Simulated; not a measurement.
# Sr, PBE: a self-consistent calculation at fixed positions

Program: an electronic-structure code (development build), plane waves with its own PAW datasets. The system is an isolated atom, molecule or cluster in a periodic box.

## Input

Lengths are in Å, energies in eV and positions fractional. Keys for the starting density, mixing and convergence are left out.

```yaml
crystal:
  lattice:
    - [8.306039, 0.0, 0.0]
    - [0.0, 6.021784, 0.0]
    - [0.0, 0.0, 7.522348]
  atoms:
    - { symbol: Sr, position: [0.34021, 0.933941, 0.52692] }
kpoints:
  mp_grid: { grid: [1, 1, 1], shift: [0.0, 0.0, 0.0] }
magnetization:
  spin_polarized: false
scf:
  occupations: { method: fermi_dirac }
  lower_state_search: "off"
hamiltonian:
  pseudopotentials: { kind: paw }
  xc: pbe
basis:
  ecutwfc: 420
```

## Result

- Free energy: -3543.5346 eV per cell, -3543.5346 eV per atom (its zero depends on the PAW datasets)
- Energy extrapolated to zero smearing: -3543.5345 eV per cell
- Valence electrons: 10
- k-points at the start of the run: 1
- Spin: not polarised

Electrons near each atom are the smooth valence density's integral over a sphere (radii in Å: Sr 1.40). The spheres may overlap, only waves up to 11 Å⁻¹ are summed, and the values aren't ionic charges.

| Atom | Electrons |
|---|---|
| Sr 1 | 7.84 |

Long-wave Fourier components of the smooth valence density, as its integral over the cell times exp(-iG·r), in electrons:

| h k l | d, Å | Re | Im |
|---|---|---|---|
| 1 0 0 | 8.306 | -4.60 | -7.22 |
| 0 0 1 | 7.522 | -8.13 | 1.39 |
| 0 1 0 | 6.022 | 6.72 | 2.96 |
| 1 0 1 | 5.576 | 4.93 | 5.44 |
| 1 0 -1 | 5.576 | 2.84 | 6.77 |
| 1 1 0 | 4.875 | -1.01 | -6.61 |
| 1 -1 0 | 4.875 | -5.56 | -3.71 |
| 0 1 1 | 4.701 | -6.34 | -1.59 |
| 0 1 -1 | 4.701 | -5.45 | -3.60 |
| 2 0 0 | 4.153 | -2.64 | 5.65 |
| 1 1 1 | 4.091 | 1.90 | 5.71 |
| 1 1 -1 | 4.091 | -0.10 | 6.01 |
| 1 -1 1 | 4.091 | 5.49 | 2.45 |
| 1 -1 -1 | 4.091 | 4.37 | 4.13 |

This state isn't known to be the ground state.
